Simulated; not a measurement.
# Sr3P, a composed functional: a self-consistent calculation at fixed positions

Program: an electronic-structure code (development build), plane waves with its own PAW datasets. The cell is a crystal's, with a point defect. It was generated, and needn't be a real material.

## Input

Lengths are in Å, energies in eV and positions fractional. Keys for the starting density, mixing and convergence are left out.

```yaml
crystal:
  lattice:
    - [4.678102, -0.047918, -0.063844]
    - [-0.047918, 4.753053, 0.061071]
    - [-0.064673, 0.061864, 4.789851]
  atoms:
    - { symbol: Sr, position: [0.02946, 0.014147, 0.99142] }
    - { symbol: Sr, position: [0.958152, 0.498992, 0.478488] }
    - { symbol: P, position: [0.52047, 0.051408, 0.518116] }
    - { symbol: Sr, position: [0.488597, 0.501289, 0.961746] }
kpoints:
  mp_grid: { grid: [2, 2, 2], shift: [0, 0, 0] }
magnetization:
  spin_polarized: false
scf:
  occupations: { method: fermi_dirac }
hamiltonian:
  pseudopotentials: { kind: paw }
  xc:
    exchange: pbe
    correlation: pbe
    exx: { coeff: 0.454, omega: 0.25 }
basis:
  ecutwfc: 420
```

## Result

The hybrid ran on the mesh above. Its free energy and density were then corrected to a 4×4×4 mesh, by adding the change that a PBE run showed between the two meshes.

- Free energy: -11403.1832 eV per cell, -2850.7958 eV per atom (its zero depends on the PAW datasets)
- Valence electrons: 35
- k-points at the start of the run: 8
- Spin: not polarised

Electrons near each atom are the smooth valence density's integral over a sphere (radii in Å: Sr 1.40, P 1.39). The spheres may overlap, only waves up to 11 Å⁻¹ are summed, and the values aren't ionic charges.

| Atom | Electrons |
|---|---|
| Sr 1 | 8.17 |
| Sr 2 | 8.18 |
| P 3 | 4.41 |
| Sr 4 | 8.19 |

Long-wave Fourier components of the smooth valence density, as its integral over the cell times exp(-iG·r), in electrons:

| h k l | d, Å | Re | Im |
|---|---|---|---|
| 0 0 1 | 4.787 | 3.46 | 1.55 |
| 0 1 0 | 4.751 | -3.80 | -1.73 |
| 1 0 0 | 4.676 | 3.25 | 0.50 |
| 0 1 1 | 3.416 | 3.03 | 0.37 |
| 1 0 -1 | 3.391 | -2.71 | -1.08 |
| 1 -1 0 | 3.366 | 2.84 | -1.91 |
| 0 1 -1 | 3.330 | 2.82 | 0.38 |
| 1 0 1 | 3.301 | -2.17 | -4.74 |
| 1 1 0 | 3.300 | 2.91 | -1.42 |
| 1 -1 -1 | 2.803 | 13.8 | -0.36 |
| 1 1 -1 | 2.719 | 12.9 | -1.90 |
| 1 1 1 | 2.716 | 12.5 | 1.18 |
| 1 -1 1 | 2.707 | 12.8 | 2.72 |
| 0 0 2 | 2.394 | 10.5 | 2.63 |

This state isn't known to be the ground state.
